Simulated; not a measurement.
# Ge4Ti4Y4, r2SCAN: a self-consistent calculation at fixed positions

Program: an electronic-structure code (development build), plane waves with its own PAW datasets. The cell is strained, with displaced atoms. It was generated, and needn't be a real material.

## Input

Lengths are in Å, energies in eV and positions fractional. Keys for the starting density, mixing and convergence are left out.

```yaml
crystal:
  lattice:
    - [-0.043283, 7.971329, -0.237524]
    - [3.935888, -0.021641, -0.036965]
    - [2.026772, 2.20578, -7.722279]
  atoms:
    - { symbol: Ge, position: [0.046898, 0.111441, 0.730856] }
    - { symbol: Ge, position: [0.576568, 0.105386, 0.766207] }
    - { symbol: Ge, position: [0.442557, 0.867606, 0.267332] }
    - { symbol: Ge, position: [0.908507, 0.897492, 0.23792] }
    - { symbol: Ti, position: [0.247891, 0.997973, 0.024227] }
    - { symbol: Ti, position: [0.745358, 0.019934, 0.006889] }
    - { symbol: Ti, position: [0.023871, 0.486351, 0.009406] }
    - { symbol: Ti, position: [0.48682, 0.467559, 0.029693] }
    - { symbol: "Y", position: [0.148357, 0.322505, 0.333673] }
    - { symbol: "Y", position: [0.672017, 0.388264, 0.303965] }
    - { symbol: "Y", position: [0.33009, 0.712879, 0.674231] }
    - { symbol: "Y", position: [0.826298, 0.641476, 0.670279] }
kpoints:
  mp_grid: { grid: [3, 5, 3], shift: [0.0, 0.5, 0.5] }
magnetization:
  spin_polarized: false
scf:
  occupations: { method: fermi_dirac }
  lower_state_search: "off"
hamiltonian:
  pseudopotentials: { kind: paw }
  xc: r2scan
basis:
  ecutwfc: 500
```

## Result

- Free energy: -42674.5188 eV per cell, -3556.2099 eV per atom (its zero depends on the PAW datasets)
- Energy extrapolated to zero smearing: -42674.2811 eV per cell
- Valence electrons: 148
- k-points at the start of the run: 23
- Spin: not polarised

Electrons near each atom are the smooth valence density's integral over a sphere (radii in Å: Ge 1.40, Ti 1.40, Y 1.40). The spheres may overlap, only waves up to 11 Å⁻¹ are summed, and the values aren't ionic charges.

| Atom | Electrons |
|---|---|
| Ge 1 | 13.26 |
| Ge 2 | 13.29 |
| Ge 3 | 13.36 |
| Ge 4 | 13.47 |
| Ti 5 | 11.00 |
| Ti 6 | 11.04 |
| Ti 7 | 11.01 |
| Ti 8 | 10.99 |
| Y 9 | 8.95 |
| Y 10 | 9.16 |
| Y 11 | 8.90 |
| Y 12 | 9.00 |

Long-wave Fourier components of the smooth valence density, as its integral over the cell times exp(-iG·r), in electrons:

| h k l | d, Å | Re | Im |
|---|---|---|---|
| 0 0 1 | 7.633 | 26.0 | -5.30 |
| 1 0 0 | 7.594 | 0.40 | 3.12 |
| 1 0 1 | 6.459 | -1.80 | 3.05 |
| 1 0 -1 | 4.712 | -1.72 | -1.95 |
| 1 0 2 | 3.924 | 0.13 | -12.1 |
| 2 0 1 | 3.908 | 15.8 | -1.32 |
| 0 1 1 | 3.828 | 14.1 | -1.09 |
| 0 0 2 | 3.817 | -26.0 | -8.38 |
| 2 0 0 | 3.797 | 14.4 | -0.59 |
| 0 1 0 | 3.793 | 19.5 | -1.26 |
| 1 -1 0 | 3.524 | -1.22 | 5.12 |
| 1 1 1 | 3.506 | -0.25 | 9.83 |
| 1 -1 -1 | 3.338 | -2.81 | 5.48 |
| 1 1 0 | 3.276 | 1.33 | -2.42 |

This state isn't known to be the ground state.
